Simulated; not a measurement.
# EuIn2, r2SCAN0: a self-consistent calculation at fixed positions

Program: an electronic-structure code (development build), plane waves with its own PAW datasets. The cell is a known structure type with other elements put in, at an estimated volume. It was generated, and needn't be a real material.

## Input

Lengths are in Å, energies in eV and positions fractional. Keys for the starting density, mixing and convergence are left out.

```yaml
crystal:
  lattice:
    - [5.037395, 0.0, 0.0]
    - [-2.518698, 4.362516, 0.0]
    - [0.0, 0.0, 3.755241]
  atoms:
    - { symbol: Eu, position: [0.0, 0.0, 0.0] }
    - { symbol: In, position: [0.3333, 0.6667, 0.5] }
    - { symbol: In, position: [0.6666, 0.3333, 0.5] }
kpoints:
  mp_grid: { grid: [3, 3, 3], shift: [0, 0, 0] }
magnetization:
  spin_polarized: false
scf:
  occupations: { method: methfessel_paxton, width: 0.0956 }
hamiltonian:
  pseudopotentials: { kind: paw }
  xc: r2scan0
basis:
  ecutwfc: 500
```

## Result

The hybrid ran on the mesh above. Its free energy and density were then corrected to a 4×4×5 mesh, by adding the change that an r2SCAN run showed between the two meshes.

- Free energy: -19994.7051 eV per cell, -6664.9017 eV per atom (its zero depends on the PAW datasets)
- Valence electrons: 43
- Spin: not polarised

Electrons near each atom are the smooth valence density's integral over a sphere (radii in Å: Eu 1.40, In 1.40). The spheres may overlap, only waves up to 11 Å⁻¹ are summed, and the values aren't ionic charges.

| Atom | Electrons |
|---|---|
| Eu 1 | 14.50 |
| In 2 | 11.49 |
| In 3 | 11.49 |

Long-wave Fourier components of the smooth valence density, as its integral over the cell times exp(-iG·r), in electrons:

| h k l | d, Å | Re | Im |
|---|---|---|---|
| 0 1 0 | 4.362 | 2.51 | 0.00 |
| 1 0 0 | 4.362 | 2.49 | 0.00 |
| 1 -1 0 | 4.362 | 2.51 | 0.00 |
| 0 0 1 | 3.755 | -6.69 | 0.00 |
| 0 1 1 | 2.846 | 16.1 | 0.00 |
| 0 1 -1 | 2.846 | 16.1 | 0.00 |
| 1 0 1 | 2.846 | 16.1 | 0.00 |
| 1 0 -1 | 2.846 | 16.1 | 0.00 |
| 1 -1 1 | 2.846 | 16.1 | 0.00 |
| 1 -1 -1 | 2.846 | 16.1 | 0.00 |
| 1 1 0 | 2.519 | 20.6 | 0.00 |
| 1 -2 0 | 2.519 | 20.6 | 0.00 |
| 2 -1 0 | 2.519 | 20.6 | 0.01 |
| 0 2 0 | 2.181 | 1.39 | 0.00 |

This state isn't known to be the ground state.
